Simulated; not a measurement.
# Fe2F6, r2SCAN: a self-consistent calculation at fixed positions

Program: an electronic-structure code (development build), plane waves with its own PAW datasets. The cell is strained, with displaced atoms. It was generated, and needn't be a real material.

## Input

Lengths are in Å, energies in eV and positions fractional. Keys for the starting density, mixing and convergence are left out.

```yaml
crystal:
  lattice:
    - [4.880343, 0.101349, 0.091589]
    - [-2.32613, 1.379733, 4.605793]
    - [2.352401, -4.201308, 0.033558]
  atoms:
    - { symbol: Fe, position: [0.998662, 0.033095, 0.046628], spin: 4.0 }
    - { symbol: Fe, position: [0.501816, 0.491528, 0.527598], spin: -4.0 }
    - { symbol: F, position: [0.101411, 0.251013, 0.765209] }
    - { symbol: F, position: [0.764401, 0.240402, 0.400743] }
    - { symbol: F, position: [0.356491, 0.250451, 0.155953] }
    - { symbol: F, position: [0.883793, 0.742247, 0.246996] }
    - { symbol: F, position: [0.269692, 0.748977, 0.594811] }
    - { symbol: F, position: [0.602971, 0.744227, 0.873412] }
kpoints:
  mp_grid: { grid: [4, 4, 5], shift: [0.5, 0.0, 0.0] }
magnetization:
  spin_polarized: true
scf:
  occupations: { method: fermi_dirac }
hamiltonian:
  pseudopotentials: { kind: paw }
  xc: r2scan
basis:
  ecutwfc: 500
```

## Result

- Free energy: -13832.9600 eV per cell, -1729.1200 eV per atom (its zero depends on the PAW datasets)
- Energy extrapolated to zero smearing: -13832.9600 eV per cell
- Valence electrons: 74
- k-points at the start of the run: 40
- Spin: collinear
- Total spin moment of the cell: about 0.0 μB

Electrons near each atom are the smooth valence density's integral over a sphere (radii in Å: Fe 1.40, F 0.96). The spheres may overlap, only waves up to 11 Å⁻¹ are summed, and the values aren't ionic charges. The spin moments are the program's own, from other spheres that don't overlap.

| Atom | Electrons | Spin moment, μB |
|---|---|---|
| Fe 1 | 16.20 | 3.77 |
| Fe 2 | 16.05 | -3.81 |
| F 3 | 6.76 | 0.01 |
| F 4 | 6.82 | 0.07 |
| F 5 | 6.79 | 0.07 |
| F 6 | 6.74 | 0.04 |
| F 7 | 6.72 | -0.07 |
| F 8 | 6.78 | -0.12 |

Long-wave Fourier components of the smooth valence density, as its integral over the cell times exp(-iG·r), in electrons:

| h k l | d, Å | Re | Im |
|---|---|---|---|
| 0 1 0 | 4.645 | -0.53 | -3.29 |
| 1 0 0 | 4.155 | 0.63 | -0.48 |
| 0 0 1 | 4.059 | -2.03 | -2.33 |
| 1 -1 1 | 3.950 | -0.07 | 0.75 |
| 0 1 -1 | 3.635 | 27.4 | 4.10 |
| 1 0 1 | 3.615 | 26.5 | -6.59 |
| 1 -1 0 | 3.607 | 27.6 | 4.63 |
| 1 1 0 | 2.756 | 17.4 | -3.94 |
| 0 1 1 | 2.688 | 15.4 | -6.18 |
| 1 -2 1 | 2.632 | 18.2 | -0.49 |
| 1 0 -1 | 2.494 | 9.06 | 4.97 |
| 2 -1 1 | 2.437 | 6.26 | -2.73 |
| 1 -1 2 | 2.406 | 0.11 | -6.15 |
| 1 1 1 | 2.346 | -0.48 | -2.61 |

This state isn't known to be the ground state.
